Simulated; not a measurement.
# Cu2Fe2Br4, r2SCAN with spin-orbit coupling: a self-consistent calculation at fixed positions

Program: an electronic-structure code (development build), plane waves with its own PAW datasets. The cell is a known structure type with other elements put in, then strained and with its atoms displaced. It was generated, and needn't be a real material.

## Input

Lengths are in Å, energies in eV and positions fractional. Keys for the starting density, mixing and convergence are left out.

```yaml
crystal:
  lattice:
    - [-0.00445, 5.666024, 0.033388]
    - [5.691557, -0.00445, 0.009669]
    - [2.834029, 2.797899, -5.502702]
  atoms:
    - { symbol: Cu, position: [0.970751, 0.046696, 0.970843] }
    - { symbol: Cu, position: [0.763187, 0.239858, 0.483425] }
    - { symbol: Fe, position: [0.481553, 0.527359, 0.995402] }
    - { symbol: Fe, position: [0.260943, 0.738153, 0.506442] }
    - { symbol: Br, position: [0.384165, 0.376409, 0.745334] }
    - { symbol: Br, position: [0.632963, 0.152974, 0.264898] }
    - { symbol: Br, position: [0.881223, 0.847317, 0.773409] }
    - { symbol: Br, position: [0.16006, 0.654582, 0.245001] }
kpoints:
  mp_grid: { grid: [4, 4, 3], shift: [0.5, 0.5, 0.5] }
magnetization:
  noncollinear: true
  spin_orbit: true
scf:
  occupations: { method: gaussian, width: 0.1213 }
hamiltonian:
  pseudopotentials: { kind: paw_fr }
  xc: r2scan
basis:
  ecutwfc: 500
```

## Result

- Free energy: -33381.7773 eV per cell, -4172.7222 eV per atom (its zero depends on the PAW datasets)
- Energy extrapolated to zero smearing: -33381.7428 eV per cell
- Valence electrons: 98
- k-points at the start of the run: 24
- Spin: spinor wavefunctions, with every site's spin moment under 0.01 μB

Electrons near each atom are the smooth valence density's integral over a sphere (radii in Å: Cu 1.40, Fe 1.40, Br 1.40). The spheres may overlap, only waves up to 11 Å⁻¹ are summed, and the values aren't ionic charges.

| Atom | Electrons |
|---|---|
| Cu 1 | 18.50 |
| Cu 2 | 18.60 |
| Fe 3 | 15.60 |
| Fe 4 | 15.60 |
| Br 5 | 6.29 |
| Br 6 | 6.38 |
| Br 7 | 6.31 |
| Br 8 | 6.32 |

Long-wave Fourier components of the smooth valence density, as its integral over the cell times exp(-iG·r), in electrons:

| h k l | d, Å | Re | Im |
|---|---|---|---|
| 0 0 1 | 5.524 | 0.11 | 2.31 |
| 0 1 0 | 5.067 | 1.90 | -4.94 |
| 1 0 0 | 5.066 | 2.58 | 4.07 |
| 0 1 1 | 5.053 | 0.40 | 3.44 |
| 1 0 1 | 5.017 | 4.45 | 1.64 |
| 1 -1 0 | 4.019 | -2.14 | 13.9 |
| 1 1 1 | 4.012 | -0.46 | -2.84 |
| 1 1 0 | 3.263 | 55.9 | 10.1 |
| 1 -1 -1 | 3.259 | 52.6 | -10.4 |
| 1 -1 1 | 3.240 | 51.1 | 22.8 |
| 1 1 2 | 3.230 | 50.2 | -6.46 |
| 1 0 -1 | 3.104 | 1.66 | -4.13 |
| 0 1 -1 | 3.097 | 4.08 | -0.08 |
| 0 1 2 | 3.087 | 7.55 | 0.61 |

A later search on this cell and these settings reached a state 522 meV per atom lower, so the state above isn't the ground state.
